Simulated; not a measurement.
# VF3K, PBE0: a self-consistent calculation at fixed positions

Program: an electronic-structure code (development build), plane waves with its own PAW datasets. The cell matches entry 4344527 of the Crystallography Open Database, at 1.024 times its volume per atom.

## Input

Lengths are in Å, energies in eV and positions fractional. Keys for the starting density, mixing and convergence are left out.

```yaml
crystal:
  lattice:
    - [4.16372732, 0.0, 0.0]
    - [0.0, 4.16372732, 0.0]
    - [0.0, 0.0, 4.16372732]
  atoms:
    - { symbol: V, position: [0.5, 0.5, 0.5], spin: 2.0 }
    - { symbol: F, position: [0.5, 0.5, 0.0] }
    - { symbol: F, position: [0.0, 0.5, 0.5] }
    - { symbol: F, position: [0.5, 0.0, 0.5] }
    - { symbol: K, position: [0.0, 0.0, 0.0] }
kpoints:
  mp_grid: { grid: [3, 3, 3], shift: [0, 0, 0] }
magnetization:
  spin_polarized: true
scf:
  occupations: { method: fermi_dirac, width: 0.0428 }
hamiltonian:
  pseudopotentials: { kind: paw }
  xc: pbe0
basis:
  ecutwfc: 420
```

## Result

The hybrid ran on the mesh above. Its free energy and density were then corrected to a 4×4×4 mesh, by adding the change that a PBE run showed between the two meshes.

- Free energy: -6881.7904 eV per cell, -1376.3581 eV per atom (its zero depends on the PAW datasets)
- Valence electrons: 43
- k-points at the start of the run: 4
- Spin: collinear
- Total spin moment of the cell: about 3.0 μB

Electrons near each atom are the smooth valence density's integral over a sphere (radii in Å: V 1.40, F 0.96, K 1.40). The spheres may overlap, only waves up to 11 Å⁻¹ are summed, and the values aren't ionic charges. The spin moments are the program's own, from other spheres that don't overlap.

| Atom | Electrons | Spin moment, μB |
|---|---|---|
| V 1 | 12.25 | 2.28 |
| F 2 | 6.77 | 0.03 |
| F 3 | 6.77 | 0.03 |
| F 4 | 6.77 | 0.03 |
| K 5 | 7.82 | 0.00 |

Long-wave Fourier components of the smooth valence density, as its integral over the cell times exp(-iG·r), in electrons:

| h k l | d, Å | Re | Im |
|---|---|---|---|
| 0 0 1 | 4.164 | -9.89 | 0.00 |
| 0 1 0 | 4.164 | -9.89 | 0.00 |
| 1 0 0 | 4.164 | -9.89 | 0.00 |
| 0 1 1 | 2.944 | 7.75 | 0.00 |
| 0 1 -1 | 2.944 | 7.75 | 0.00 |
| 1 0 1 | 2.944 | 7.75 | 0.00 |
| 1 0 -1 | 2.944 | 7.75 | 0.00 |
| 1 1 0 | 2.944 | 7.75 | 0.00 |
| 1 -1 0 | 2.944 | 7.75 | 0.00 |
| 1 1 1 | 2.404 | 11.2 | 0.00 |
| 1 1 -1 | 2.404 | 11.2 | 0.00 |
| 1 -1 1 | 2.404 | 11.2 | 0.00 |
| 1 -1 -1 | 2.404 | 11.2 | 0.00 |
| 0 0 2 | 2.082 | 21.9 | 0.00 |

This state isn't known to be the ground state. A hybrid can settle in a wrong state on a partly filled d or f shell, so these values are doubtful.
